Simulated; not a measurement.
# Pb2Br2F2, PBE: a self-consistent calculation at fixed positions

Program: an electronic-structure code (development build), plane waves with its own PAW datasets. The cell is a known structure type with other elements put in, then strained and with its atoms displaced. It was generated, and needn't be a real material.

## Input

Lengths are in Å, energies in eV and positions fractional. Keys for the starting density, mixing and convergence are left out.

```yaml
crystal:
  lattice:
    - [3.95766, 0.025497, -0.071018]
    - [0.025497, 4.143347, -0.000807]
    - [-0.147486, -0.001676, 8.252788]
  atoms:
    - { symbol: Pb, position: [0.271949, 0.24555, 0.172408] }
    - { symbol: Pb, position: [0.761122, 0.76255, 0.847034] }
    - { symbol: Br, position: [0.217983, 0.242077, 0.669766] }
    - { symbol: Br, position: [0.732383, 0.762056, 0.340548] }
    - { symbol: F, position: [0.732599, 0.285308, 0.989055] }
    - { symbol: F, position: [0.260588, 0.756509, 0.00277] }
kpoints:
  mp_grid: { grid: [5, 4, 3], shift: [0.5, 0.5, 0.0] }
magnetization:
  spin_polarized: false
scf:
  occupations: { method: gaussian, width: 0.0652 }
  lower_state_search: "off"
hamiltonian:
  pseudopotentials: { kind: paw }
  xc: pbe
basis:
  ecutwfc: 420
```

## Result

- Free energy: -30999.7379 eV per cell, -5166.6230 eV per atom (its zero depends on the PAW datasets)
- Energy extrapolated to zero smearing: -30999.7379 eV per cell
- Valence electrons: 56
- k-points at the start of the run: 30
- Spin: not polarised

Electrons near each atom are the smooth valence density's integral over a sphere (radii in Å: Pb 1.40, Br 1.40, F 0.96). The spheres may overlap, only waves up to 11 Å⁻¹ are summed, and the values aren't ionic charges.

| Atom | Electrons |
|---|---|
| Pb 1 | 11.79 |
| Pb 2 | 11.86 |
| Br 3 | 6.07 |
| Br 4 | 6.06 |
| F 5 | 6.72 |
| F 6 | 6.72 |

Long-wave Fourier components of the smooth valence density, as its integral over the cell times exp(-iG·r), in electrons:

| h k l | d, Å | Re | Im |
|---|---|---|---|
| 0 0 1 | 8.249 | 20.2 | -0.18 |
| 0 1 0 | 4.143 | 0.48 | 0.10 |
| 0 0 2 | 4.124 | -0.72 | 1.95 |
| 1 0 0 | 3.955 | -1.32 | 0.09 |
| 0 1 -1 | 3.702 | 7.00 | 0.67 |
| 0 1 1 | 3.702 | -8.63 | 1.07 |
| 1 0 -1 | 3.618 | 7.40 | -1.86 |
| 1 0 1 | 3.518 | -10.1 | 3.15 |
| 0 1 -2 | 2.923 | 15.2 | 1.75 |
| 0 1 2 | 2.923 | -18.1 | 2.33 |
| 1 0 -2 | 2.907 | 17.5 | 1.26 |
| 1 1 0 | 2.879 | -8.67 | -0.11 |
| 1 -1 0 | 2.843 | 8.68 | -1.78 |
| 1 0 2 | 2.805 | -18.1 | 2.12 |

This state isn't known to be the ground state.
